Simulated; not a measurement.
# Pt3Lu, r2SCAN: a self-consistent calculation at fixed positions

Program: an electronic-structure code (development build), plane waves with its own PAW datasets. The cell is disordered. It was generated, and needn't be a real material.

## Input

Lengths are in Å, energies in eV and positions fractional. Keys for the starting density, mixing and convergence are left out.

```yaml
crystal:
  lattice:
    - [3.476005, -0.589703, 0.483253]
    - [-0.100372, 5.170553, -0.366294]
    - [0.351773, 0.221998, 3.94911]
  atoms:
    - { symbol: Pt, position: [0.241643, 0.669471, 0.776998] }
    - { symbol: Pt, position: [0.90209, 0.454053, 0.337173] }
    - { symbol: Pt, position: [0.271273, 0.204914, 0.663448] }
    - { symbol: Lu, position: [0.716767, 0.927962, 0.19259] }
kpoints:
  mp_grid: { grid: [5, 4, 5], shift: [0.5, 0.5, 0.5] }
magnetization:
  spin_polarized: false
scf:
  occupations: { method: cold, width: 0.0153 }
  lower_state_search: "off"
hamiltonian:
  pseudopotentials: { kind: paw }
  xc: r2scan
basis:
  ecutwfc: 500
```

## Result

- Free energy: -52355.2662 eV per cell, -13088.8165 eV per atom (its zero depends on the PAW datasets)
- Energy extrapolated to zero smearing: -52355.2661 eV per cell
- Valence electrons: 79
- k-points at the start of the run: 50
- Spin: not polarised

Electrons near each atom are the smooth valence density's integral over a sphere (radii in Å: Pt 1.40, Lu 1.40). The spheres may overlap, only waves up to 11 Å⁻¹ are summed, and the values aren't ionic charges.

| Atom | Electrons |
|---|---|
| Pt 1 | 17.44 |
| Pt 2 | 17.41 |
| Pt 3 | 17.33 |
| Lu 4 | 23.13 |

Long-wave Fourier components of the smooth valence density, as its integral over the cell times exp(-iG·r), in electrons:

| h k l | d, Å | Re | Im |
|---|---|---|---|
| 0 1 0 | 5.085 | 1.90 | 3.85 |
| 0 0 1 | 3.879 | -4.52 | -5.23 |
| 1 0 0 | 3.411 | 5.06 | 0.93 |
| 1 -1 0 | 3.128 | -6.24 | 13.8 |
| 0 1 1 | 3.123 | 12.6 | 3.50 |
| 0 1 -1 | 3.046 | 4.57 | 19.6 |
| 1 0 1 | 2.885 | 34.9 | 1.51 |
| 1 -1 1 | 2.682 | 11.2 | 13.1 |
| 1 1 0 | 2.607 | -16.8 | 8.52 |
| 0 2 0 | 2.542 | 4.56 | 4.44 |
| 1 1 1 | 2.366 | 6.98 | 21.6 |
| 1 0 -1 | 2.327 | -35.9 | 8.71 |
| 1 -2 0 | 2.260 | 28.1 | 21.5 |
| 1 -1 -1 | 2.246 | -9.78 | 5.98 |

This state isn't known to be the ground state.
